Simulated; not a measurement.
# Bi2Si2Lu2, r2SCAN: a self-consistent calculation at fixed positions

Program: an electronic-structure code (development build), plane waves with its own PAW datasets. The cell is a known structure type with other elements put in, at an estimated volume. It was generated, and needn't be a real material.

## Input

Lengths are in Å, energies in eV and positions fractional. Keys for the starting density, mixing and convergence are left out.

```yaml
crystal:
  lattice:
    - [4.376442, 0.0, 0.0]
    - [0.0, 4.376442, 0.0]
    - [0.0, 0.0, 8.236934]
  atoms:
    - { symbol: Bi, position: [0.75, 0.25, 0.0] }
    - { symbol: Bi, position: [0.25, 0.75, 0.0] }
    - { symbol: Si, position: [0.25, 0.25, 0.2324] }
    - { symbol: Si, position: [0.75, 0.75, 0.7676] }
    - { symbol: Lu, position: [0.25, 0.25, 0.6519] }
    - { symbol: Lu, position: [0.75, 0.75, 0.3481] }
kpoints:
  mp_grid: { grid: [4, 4, 3], shift: [0.0, 0.0, 0.0] }
magnetization:
  spin_polarized: false
scf:
  occupations: { method: fermi_dirac }
  lower_state_search: "off"
hamiltonian:
  pseudopotentials: { kind: paw }
  xc: r2scan
basis:
  ecutwfc: 500
```

## Result

- Free energy: -55585.6961 eV per cell, -9264.2827 eV per atom (its zero depends on the PAW datasets)
- Energy extrapolated to zero smearing: -55585.6370 eV per cell
- Valence electrons: 88
- k-points at the start of the run: 12
- Spin: not polarised

Electrons near each atom are the smooth valence density's integral over a sphere (radii in Å: Bi 1.40, Si 1.40, Lu 1.40). The spheres may overlap, only waves up to 11 Å⁻¹ are summed, and the values aren't ionic charges.

| Atom | Electrons |
|---|---|
| Bi 1 | 12.97 |
| Bi 2 | 12.97 |
| Si 3 | 3.17 |
| Si 4 | 3.17 |
| Lu 5 | 22.60 |
| Lu 6 | 22.60 |

Long-wave Fourier components of the smooth valence density, as its integral over the cell times exp(-iG·r), in electrons:

| h k l | d, Å | Re | Im |
|---|---|---|---|
| 0 0 1 | 8.237 | 0.73 | 0.00 |
| 0 0 2 | 4.119 | 3.46 | 0.00 |
| 0 1 1 | 3.865 | 27.8 | 0.00 |
| 0 1 -1 | 3.865 | -27.8 | 0.00 |
| 1 0 1 | 3.865 | 27.8 | 0.00 |
| 1 0 -1 | 3.865 | -27.8 | 0.00 |
| 1 1 0 | 3.095 | -20.6 | 0.00 |
| 1 -1 0 | 3.095 | 20.6 | 0.00 |
| 0 1 2 | 2.999 | -32.7 | 0.00 |
| 0 1 -2 | 2.999 | 32.7 | 0.00 |
| 1 0 2 | 2.999 | -32.7 | 0.00 |
| 1 0 -2 | 2.999 | 32.7 | 0.00 |
| 1 1 1 | 2.897 | 34.3 | 0.00 |
| 1 1 -1 | 2.897 | 34.3 | 0.00 |

This state isn't known to be the ground state.
